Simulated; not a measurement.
# CoSe4SnCu2, PBE: a self-consistent calculation at fixed positions

Program: an electronic-structure code (development build), plane waves with its own PAW datasets. The cell is a slab in vacuum. It was generated, and needn't be a real material.

## Input

Lengths are in Å, energies in eV and positions fractional. Keys for the starting density, mixing and convergence are left out.

```yaml
crystal:
  lattice:
    - [5.640749, 0.0, 0.0]
    - [-0.006004, 5.631939, 0.0]
    - [0.0, 0.0, 12.986288]
  atoms:
    - { symbol: Co, position: [0.331487, 0.325676, 0.277093] }
    - { symbol: Se, position: [0.558462, 0.55061, 0.151763] }
    - { symbol: Se, position: [0.073513, 0.547861, 0.379364] }
    - { symbol: Se, position: [0.032151, 0.069925, 0.151027] }
    - { symbol: Se, position: [0.548838, 0.069853, 0.387662] }
    - { symbol: Sn, position: [0.804647, 0.804352, 0.268311] }
    - { symbol: Cu, position: [0.809753, 0.308787, 0.051081] }
    - { symbol: Cu, position: [0.293755, 0.823858, 0.045132] }
kpoints:
  mp_grid: { grid: [3, 3, 1], shift: [0.5, 0.5, 0.0] }
magnetization:
  spin_polarized: false
scf:
  occupations: { method: fermi_dirac }
  lower_state_search: "off"
hamiltonian:
  pseudopotentials: { kind: paw }
  xc: pbe
basis:
  ecutwfc: 420
```

## Result

- Free energy: -46274.5709 eV per cell, -5784.3214 eV per atom (its zero depends on the PAW datasets)
- Energy extrapolated to zero smearing: -46274.4213 eV per cell
- Valence electrons: 133
- k-points at the start of the run: 5
- Spin: not polarised

Electrons near each atom are the smooth valence density's integral over a sphere (radii in Å: Co 1.39, Se 1.40, Sn 1.40, Cu 1.40). The spheres may overlap, only waves up to 11 Å⁻¹ are summed, and the values aren't ionic charges.

| Atom | Electrons |
|---|---|
| Co 1 | 16.43 |
| Se 2 | 15.13 |
| Se 3 | 14.92 |
| Se 4 | 15.13 |
| Se 5 | 14.89 |
| Sn 6 | 12.35 |
| Cu 7 | 18.38 |
| Cu 8 | 18.14 |

Long-wave Fourier components of the smooth valence density, as its integral over the cell times exp(-iG·r), in electrons:

| h k l | d, Å | Re | Im |
|---|---|---|---|
| 0 0 1 | 12.986 | 26.0 | -87.2 |
| 0 0 2 | 6.493 | -3.78 | -10.9 |
| 1 0 0 | 5.641 | -2.14 | -2.90 |
| 0 1 0 | 5.632 | -2.98 | -6.87 |
| 1 0 1 | 5.174 | 1.91 | 5.31 |
| 1 0 -1 | 5.174 | 5.68 | 0.42 |
| 0 1 1 | 5.167 | -3.81 | 5.61 |
| 0 1 -1 | 5.167 | 7.82 | -3.22 |
| 0 0 3 | 4.329 | 21.1 | -32.3 |
| 1 0 2 | 4.258 | 9.49 | -3.00 |
| 1 0 -2 | 4.258 | -3.51 | 5.04 |
| 0 1 2 | 4.255 | 6.89 | 0.55 |
| 0 1 -2 | 4.255 | 4.82 | 4.74 |
| 1 -1 0 | 3.988 | -8.17 | -0.74 |

This state isn't known to be the ground state.
